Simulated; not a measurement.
# S8Lu4Cd2, a composed functional: a self-consistent calculation at fixed positions

Program: an electronic-structure code (development build), plane waves with its own PAW datasets. The cell is strained, with displaced atoms. It was generated, and needn't be a real material.

## Input

Lengths are in Å, energies in eV and positions fractional. Keys for the starting density, mixing and convergence are left out.

```yaml
crystal:
  lattice:
    - [-0.094668, 5.387917, 5.311859]
    - [5.584763, -0.038138, 5.255328]
    - [5.59482, 5.341444, -0.048195]
  atoms:
    - { symbol: S, position: [0.364068, 0.385666, 0.367635] }
    - { symbol: S, position: [0.372543, 0.867539, 0.890617] }
    - { symbol: S, position: [0.367888, 0.388282, 0.85763] }
    - { symbol: S, position: [0.873843, 0.388976, 0.877563] }
    - { symbol: S, position: [0.873689, 0.375026, 0.375091] }
    - { symbol: S, position: [0.873753, 0.885037, 0.866293] }
    - { symbol: S, position: [0.374935, 0.866803, 0.365989] }
    - { symbol: S, position: [0.872315, 0.877897, 0.383982] }
    - { symbol: Lu, position: [0.63259, 0.61066, 0.631747] }
    - { symbol: Lu, position: [0.12691, 0.615597, 0.643518] }
    - { symbol: Lu, position: [0.642099, 0.621216, 0.115066] }
    - { symbol: Lu, position: [0.617027, 0.148674, 0.622086] }
    - { symbol: Cd, position: [0.994631, 0.994594, 0.008302] }
    - { symbol: Cd, position: [0.245263, 0.245861, 0.248332] }
kpoints:
  mp_grid: { grid: [3, 3, 3], shift: [0.0, 0.0, 0.0] }
magnetization:
  spin_polarized: false
scf:
  occupations: { method: fermi_dirac, width: 0.068 }
  lower_state_search: "off"
hamiltonian:
  pseudopotentials: { kind: paw }
  xc: { exchange: rpw86, correlation: pbe }
basis:
  ecutwfc: 420
```

## Result

- Free energy: -83166.0000 eV per cell, -5940.4286 eV per atom (its zero depends on the PAW datasets)
- Energy extrapolated to zero smearing: -83166.0000 eV per cell
- Valence electrons: 188
- k-points at the start of the run: 14
- Spin: not polarised

Electrons near each atom are the smooth valence density's integral over a sphere (radii in Å: S 1.32, Lu 1.40, Cd 1.40). The spheres may overlap, only waves up to 11 Å⁻¹ are summed, and the values aren't ionic charges.

| Atom | Electrons |
|---|---|
| S 1 | 5.47 |
| S 2 | 5.45 |
| S 3 | 5.59 |
| S 4 | 5.55 |
| S 5 | 5.55 |
| S 6 | 5.54 |
| S 7 | 5.47 |
| S 8 | 5.47 |
| Lu 9 | 22.84 |
| Lu 10 | 22.95 |
| Lu 11 | 22.89 |
| Lu 12 | 22.85 |
| Cd 13 | 18.99 |
| Cd 14 | 18.98 |

Long-wave Fourier components of the smooth valence density, as its integral over the cell times exp(-iG·r), in electrons:

| h k l | d, Å | Re | Im |
|---|---|---|---|
| 1 0 0 | 6.353 | -11.3 | 15.3 |
| 0 0 1 | 6.283 | -10.3 | 15.8 |
| 0 1 0 | 6.267 | -19.2 | 10.4 |
| 1 1 1 | 6.211 | -18.6 | -11.9 |
| 0 1 1 | 5.636 | 0.94 | -1.08 |
| 1 0 1 | 5.383 | 2.40 | -0.99 |
| 1 1 0 | 5.307 | 0.85 | 0.20 |
| 1 -1 0 | 3.923 | 30.9 | -6.34 |
| 1 0 -1 | 3.901 | 31.1 | 2.69 |
| 1 1 2 | 3.863 | 30.3 | -5.28 |
| 1 2 1 | 3.827 | 31.2 | 4.84 |
| 2 1 1 | 3.782 | 30.2 | 1.54 |
| 0 1 -1 | 3.777 | 30.1 | 12.0 |
| 1 -1 -1 | 3.398 | 37.5 | 41.4 |

This state isn't known to be the ground state.
